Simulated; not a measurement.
# SnHgK2Se4, PBE: a self-consistent calculation at fixed positions

Program: an electronic-structure code (development build), plane waves with its own PAW datasets. The cell is strained, with displaced atoms. It was generated, and needn't be a real material.

## Input

Lengths are in Å, energies in eV and positions fractional. Keys for the starting density, mixing and convergence are left out.

```yaml
crystal:
  lattice:
    - [-3.849317, 3.935102, 3.397208]
    - [4.002625, -3.968302, 3.61373]
    - [4.025145, 4.14413, -3.435751]
  atoms:
    - { symbol: Sn, position: [0.454462, 0.479909, 0.951496] }
    - { symbol: Hg, position: [0.924976, 0.97406, 0.967082] }
    - { symbol: K, position: [0.484628, 0.923115, 0.479097] }
    - { symbol: K, position: [0.017721, 0.543292, 0.510121] }
    - { symbol: Se, position: [0.510297, 0.553778, 0.662094] }
    - { symbol: Se, position: [0.444966, 0.102634, 0.014016] }
    - { symbol: Se, position: [0.92662, 0.935892, 0.362446] }
    - { symbol: Se, position: [0.128968, 0.43658, 0.025897] }
kpoints:
  mp_grid: { grid: [4, 4, 3], shift: [0.0, 0.0, 0.0] }
magnetization:
  spin_polarized: false
scf:
  occupations: { method: fermi_dirac }
  lower_state_search: "off"
hamiltonian:
  pseudopotentials: { kind: paw }
  xc: pbe
basis:
  ecutwfc: 420
```

## Result

- Free energy: -44792.4278 eV per cell, -5599.0535 eV per atom (its zero depends on the PAW datasets)
- Energy extrapolated to zero smearing: -44792.4271 eV per cell
- Valence electrons: 116
- k-points at the start of the run: 26
- Spin: not polarised

Electrons near each atom are the smooth valence density's integral over a sphere (radii in Å: Sn 1.40, Hg 1.40, K 1.40, Se 1.40). The spheres may overlap, only waves up to 11 Å⁻¹ are summed, and the values aren't ionic charges.

| Atom | Electrons |
|---|---|
| Sn 1 | 12.66 |
| Hg 2 | 18.56 |
| K 3 | 7.88 |
| K 4 | 7.85 |
| Se 5 | 15.30 |
| Se 6 | 14.93 |
| Se 7 | 14.92 |
| Se 8 | 15.31 |

Long-wave Fourier components of the smooth valence density, as its integral over the cell times exp(-iG·r), in electrons:

| h k l | d, Å | Re | Im |
|---|---|---|---|
| 0 0 1 | 5.818 | 25.1 | 4.17 |
| 1 -1 0 | 5.567 | 28.8 | 14.6 |
| 0 1 0 | 5.395 | 3.05 | 2.86 |
| 0 1 -1 | 5.320 | 4.43 | -2.52 |
| 1 0 0 | 5.263 | -0.70 | -4.75 |
| 1 0 -1 | 5.163 | -1.39 | 7.24 |
| 1 -1 1 | 4.037 | 6.73 | 11.8 |
| 1 -1 -1 | 4.008 | 11.6 | -4.79 |
| 1 1 -1 | 3.503 | -12.9 | 6.05 |
| 0 1 1 | 3.288 | 1.53 | -36.5 |
| 1 0 1 | 3.265 | 1.11 | -28.1 |
| 0 1 -2 | 3.238 | 11.0 | -32.6 |
| 1 -2 0 | 3.208 | 7.57 | -25.2 |
| 1 -2 1 | 3.200 | 1.37 | -36.5 |

This state isn't known to be the ground state.
